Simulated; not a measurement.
# Na16Cl15, r2SCAN: a self-consistent calculation at fixed positions

Program: an electronic-structure code (development build), plane waves with its own PAW datasets. The cell is a crystal's, with a point defect. It was generated, and needn't be a real material.

## Input

Lengths are in Å, energies in eV and positions fractional. Keys for the starting density, mixing and convergence are left out.

```yaml
crystal:
  lattice:
    - [-5.71716521, 5.71716521, 5.71716521]
    - [5.71716521, -5.71716521, 5.71716521]
    - [5.71716521, 5.71716521, -5.71716521]
  atoms:
    - { symbol: Na, position: [0.0, 0.0, 0.0], spin: 0.1667 }
    - { symbol: Na, position: [0.0, 0.25, 0.75], spin: 0.1667 }
    - { symbol: Na, position: [0.0, 0.5, 0.5] }
    - { symbol: Na, position: [0.0, 0.75, 0.25] }
    - { symbol: Na, position: [0.25, 0.0, 0.75], spin: 0.1667 }
    - { symbol: Na, position: [0.25, 0.25, 0.5] }
    - { symbol: Na, position: [0.25, 0.5, 0.25], spin: 0.1667 }
    - { symbol: Na, position: [0.25, 0.75, 0.0] }
    - { symbol: Na, position: [0.5, 0.0, 0.5] }
    - { symbol: Na, position: [0.5, 0.25, 0.25], spin: 0.1667 }
    - { symbol: Na, position: [0.5, 0.5, 0.0], spin: 0.1667 }
    - { symbol: Na, position: [0.5, 0.75, 0.75] }
    - { symbol: Na, position: [0.75, 0.0, 0.25] }
    - { symbol: Na, position: [0.75, 0.25, 0.0] }
    - { symbol: Na, position: [0.75, 0.5, 0.75] }
    - { symbol: Na, position: [0.75, 0.75, 0.5] }
    - { symbol: Cl, position: [0.5, 0.5, 0.5] }
    - { symbol: Cl, position: [0.5, 0.75, 0.25] }
    - { symbol: Cl, position: [0.5, 0.0, 0.0] }
    - { symbol: Cl, position: [0.5, 0.25, 0.75] }
    - { symbol: Cl, position: [0.75, 0.5, 0.25] }
    - { symbol: Cl, position: [0.75, 0.75, 0.0] }
    - { symbol: Cl, position: [0.75, 0.0, 0.75] }
    - { symbol: Cl, position: [0.75, 0.25, 0.5] }
    - { symbol: Cl, position: [0.0, 0.5, 0.0] }
    - { symbol: Cl, position: [0.0, 0.75, 0.75] }
    - { symbol: Cl, position: [0.0, 0.0, 0.5] }
    - { symbol: Cl, position: [0.0, 0.25, 0.25] }
    - { symbol: Cl, position: [0.25, 0.5, 0.75] }
    - { symbol: Cl, position: [0.25, 0.75, 0.5] }
    - { symbol: Cl, position: [0.25, 0.0, 0.25] }
kpoints:
  mp_grid: { grid: [3, 3, 3], shift: [0.5, 0.5, 0.5] }
magnetization:
  spin_polarized: true
scf:
  occupations: { method: gaussian, width: 0.0214 }
hamiltonian:
  pseudopotentials: { kind: paw }
  xc: r2scan
basis:
  ecutwfc: 500
```

## Result

- Free energy: -40132.5786 eV per cell, -1294.5993 eV per atom (its zero depends on the PAW datasets)
- Energy extrapolated to zero smearing: -40132.5786 eV per cell
- Valence electrons: 249
- k-points at the start of the run: 4
- Spin: collinear

Electrons near each atom are the smooth valence density's integral over a sphere (radii in Å: Na 1.40, Cl 1.28). The spheres may overlap, only waves up to 11 Å⁻¹ are summed, and the values aren't ionic charges. The spin moments are the program's own, from other spheres that don't overlap.

| Atom | Electrons | Spin moment, μB |
|---|---|---|
| Na 1 | 8.20 | 0.02 |
| Na 2 | 8.20 | 0.02 |
| Na 3 | 8.22 | 0.00 |
| Na 4 | 8.22 | 0.00 |
| Na 5 | 8.20 | 0.02 |
| Na 6 | 8.21 | 0.00 |
| Na 7 | 8.20 | 0.02 |
| Na 8 | 8.21 | 0.00 |
| Na 9 | 8.22 | 0.00 |
| Na 10 | 8.20 | 0.02 |
| Na 11 | 8.20 | 0.02 |
| Na 12 | 8.22 | 0.00 |
| Na 13 | 8.22 | 0.00 |
| Na 14 | 8.21 | 0.00 |
| Na 15 | 8.22 | 0.00 |
| Na 16 | 8.21 | 0.00 |
| Cl 17 | 6.25 | 0.01 |
| Cl 18 | 6.25 | 0.01 |
| Cl 19 | 6.25 | 0.01 |
| Cl 20 | 6.25 | 0.01 |
| Cl 21 | 6.25 | 0.01 |
| Cl 22 | 6.25 | 0.00 |
| Cl 23 | 6.25 | 0.01 |
| Cl 24 | 6.25 | 0.00 |
| Cl 25 | 6.25 | 0.01 |
| Cl 26 | 6.25 | 0.01 |
| Cl 27 | 6.25 | 0.01 |
| Cl 28 | 6.25 | 0.01 |
| Cl 29 | 6.25 | 0.01 |
| Cl 30 | 6.25 | 0.00 |
| Cl 31 | 6.25 | 0.01 |

Long-wave Fourier components of the smooth valence density, as its integral over the cell times exp(-iG·r), in electrons:

| h k l | d, Å | Re | Im |
|---|---|---|---|
| 0 0 1 | 8.085 | -6.39 | 0.00 |
| 0 1 0 | 8.085 | 0.00 | 6.39 |
| 0 1 -1 | 8.085 | 0.00 | 6.39 |
| 1 0 0 | 8.085 | 0.00 | 6.39 |
| 1 0 -1 | 8.085 | 0.00 | 6.39 |
| 1 -1 0 | 8.085 | -6.39 | 0.00 |
| 1 1 -1 | 5.717 | 5.82 | 0.00 |
| 1 -1 1 | 5.717 | -5.82 | 0.00 |
| 1 -1 -1 | 5.717 | -5.82 | 0.00 |
| 0 1 1 | 4.668 | 0.00 | 5.30 |
| 0 1 -2 | 4.668 | 0.00 | 5.30 |
| 0 2 -1 | 4.668 | 5.30 | 0.00 |
| 1 0 1 | 4.668 | 0.00 | 5.30 |
| 1 0 -2 | 4.668 | 0.00 | 5.30 |

This state isn't known to be the ground state.
